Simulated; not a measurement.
# Os2Hg6, r2SCAN: a self-consistent calculation at fixed positions

Program: an electronic-structure code (development build), plane waves with its own PAW datasets. The cell is a known structure type with other elements put in, at an estimated volume. It was generated, and needn't be a real material.

## Input

Lengths are in Å, energies in eV and positions fractional. Keys for the starting density, mixing and convergence are left out.

```yaml
crystal:
  lattice:
    - [2.64259, -2.088357, -5.040914]
    - [-0.000193, 3.368165, -5.040914]
    - [4.311623, 5.456522, 0.0]
  atoms:
    - { symbol: Os, position: [0.1985, 0.603, 0.5955] }
    - { symbol: Os, position: [0.8015, 0.397, 0.4045] }
    - { symbol: Hg, position: [0.4307, 0.8204, 0.2466] }
    - { symbol: Hg, position: [0.7489, 0.1841, 0.2466] }
    - { symbol: Hg, position: [0.067, 0.5023, 0.2466] }
    - { symbol: Hg, position: [0.5693, 0.1796, 0.7534] }
    - { symbol: Hg, position: [0.2511, 0.8159, 0.7534] }
    - { symbol: Hg, position: [0.933, 0.4977, 0.7534] }
kpoints:
  mp_grid: { grid: [4, 4, 3], shift: [0.0, 0.5, 0.0] }
magnetization:
  spin_polarized: false
scf:
  occupations: { method: fermi_dirac }
  lower_state_search: "off"
hamiltonian:
  pseudopotentials: { kind: paw }
  xc: r2scan
basis:
  ecutwfc: 500
```

## Result

- Free energy: -105741.6536 eV per cell, -13217.7067 eV per atom (its zero depends on the PAW datasets)
- Energy extrapolated to zero smearing: -105741.5661 eV per cell
- Valence electrons: 152
- k-points at the start of the run: 24
- Spin: not polarised

Electrons near each atom are the smooth valence density's integral over a sphere (radii in Å: Os 1.40, Hg 1.40). The spheres may overlap, only waves up to 11 Å⁻¹ are summed, and the values aren't ionic charges.

| Atom | Electrons |
|---|---|
| Os 1 | 16.06 |
| Os 2 | 16.06 |
| Hg 3 | 19.01 |
| Hg 4 | 19.01 |
| Hg 5 | 19.01 |
| Hg 6 | 19.01 |
| Hg 7 | 19.01 |
| Hg 8 | 19.01 |

Long-wave Fourier components of the smooth valence density, as its integral over the cell times exp(-iG·r), in electrons:

| h k l | d, Å | Re | Im |
|---|---|---|---|
| 0 0 1 | 6.009 | -20.6 | 0.00 |
| 1 0 0 | 5.041 | 8.18 | 0.00 |
| 0 1 1 | 5.041 | 8.18 | 0.00 |
| 1 1 0 | 5.041 | 8.18 | 0.00 |
| 0 1 0 | 4.537 | -25.3 | 0.00 |
| 1 0 -1 | 4.537 | -25.3 | 0.00 |
| 1 1 1 | 4.537 | -25.3 | 0.00 |
| 1 0 1 | 3.420 | 10.5 | 0.00 |
| 0 1 2 | 3.420 | 10.5 | 0.00 |
| 1 1 -1 | 3.420 | 10.5 | 0.00 |
| 1 -1 -1 | 3.031 | -18.9 | 0.00 |
| 1 2 1 | 3.031 | -18.9 | 0.00 |
| 2 1 0 | 3.031 | -18.9 | 0.00 |
| 0 0 2 | 3.005 | -68.5 | 0.00 |

This state isn't known to be the ground state.
